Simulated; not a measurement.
# Lu2V2Hg8, a composed functional: a self-consistent calculation at fixed positions

Program: an electronic-structure code (development build), plane waves with its own PAW datasets. The cell is a known structure type with other elements put in, at an estimated volume. It was generated, and needn't be a real material.

## Input

Lengths are in Å, energies in eV and positions fractional. Keys for the starting density, mixing and convergence are left out.

```yaml
crystal:
  lattice:
    - [-4.527652, 4.527652, 4.038901]
    - [4.527652, -4.527652, 4.038901]
    - [4.527652, 4.527652, -4.038901]
  atoms:
    - { symbol: Lu, position: [0.875, 0.125, 0.75] }
    - { symbol: Lu, position: [0.125, 0.875, 0.25] }
    - { symbol: V, position: [0.625, 0.375, 0.25] }
    - { symbol: V, position: [0.375, 0.625, 0.75] }
    - { symbol: Hg, position: [0.6427, 0.2066, 0.4361] }
    - { symbol: Hg, position: [0.2066, 0.2705, 0.5639] }
    - { symbol: Hg, position: [0.2705, 0.2066, 0.0639] }
    - { symbol: Hg, position: [0.2066, 0.6427, 0.9361] }
    - { symbol: Hg, position: [0.3573, 0.7934, 0.5639] }
    - { symbol: Hg, position: [0.7934, 0.3573, 0.0639] }
    - { symbol: Hg, position: [0.7295, 0.7934, 0.9361] }
    - { symbol: Hg, position: [0.7934, 0.7295, 0.4361] }
kpoints:
  mp_grid: { grid: [3, 3, 3], shift: [0.5, 0.5, 0.5] }
magnetization:
  spin_polarized: false
scf:
  occupations: { method: cold, width: 0.0125 }
  lower_state_search: "off"
hamiltonian:
  pseudopotentials: { kind: paw }
  xc: { exchange: r2scan, correlation: pbe }
basis:
  ecutwfc: 500
```

## Result

- Free energy: -145906.8050 eV per cell, -12158.9004 eV per atom (its zero depends on the PAW datasets)
- Energy extrapolated to zero smearing: -145906.8045 eV per cell
- Valence electrons: 236
- k-points at the start of the run: 6
- Spin: not polarised

Electrons near each atom are the smooth valence density's integral over a sphere (radii in Å: Lu 1.40, V 1.40, Hg 1.40). The spheres may overlap, only waves up to 11 Å⁻¹ are summed, and the values aren't ionic charges.

| Atom | Electrons |
|---|---|
| Lu 1 | 22.82 |
| Lu 2 | 22.82 |
| V 3 | 13.70 |
| V 4 | 13.70 |
| Hg 5 | 18.84 |
| Hg 6 | 18.84 |
| Hg 7 | 18.84 |
| Hg 8 | 18.84 |
| Hg 9 | 18.84 |
| Hg 10 | 18.84 |
| Hg 11 | 18.84 |
| Hg 12 | 18.84 |

Long-wave Fourier components of the smooth valence density, as its integral over the cell times exp(-iG·r), in electrons:

| h k l | d, Å | Re | Im |
|---|---|---|---|
| 0 1 0 | 6.028 | 7.64 | 0.00 |
| 0 1 -1 | 6.028 | -7.64 | 0.00 |
| 1 0 0 | 6.028 | 7.64 | 0.00 |
| 1 0 -1 | 6.028 | 7.64 | 0.00 |
| 1 -1 1 | 4.528 | -81.5 | 0.00 |
| 1 -1 -1 | 4.528 | 81.5 | 0.00 |
| 0 1 1 | 3.620 | -18.8 | 0.00 |
| 0 1 -2 | 3.620 | 18.8 | 0.00 |
| 1 0 1 | 3.620 | 18.8 | 0.00 |
| 1 0 -2 | 3.620 | 18.8 | 0.00 |
| 1 -2 0 | 3.620 | 18.8 | 0.00 |
| 1 -2 1 | 3.620 | 18.8 | 0.00 |
| 2 -1 0 | 3.620 | 18.8 | 0.00 |
| 2 -1 -1 | 3.620 | -18.8 | 0.00 |

This state isn't known to be the ground state.
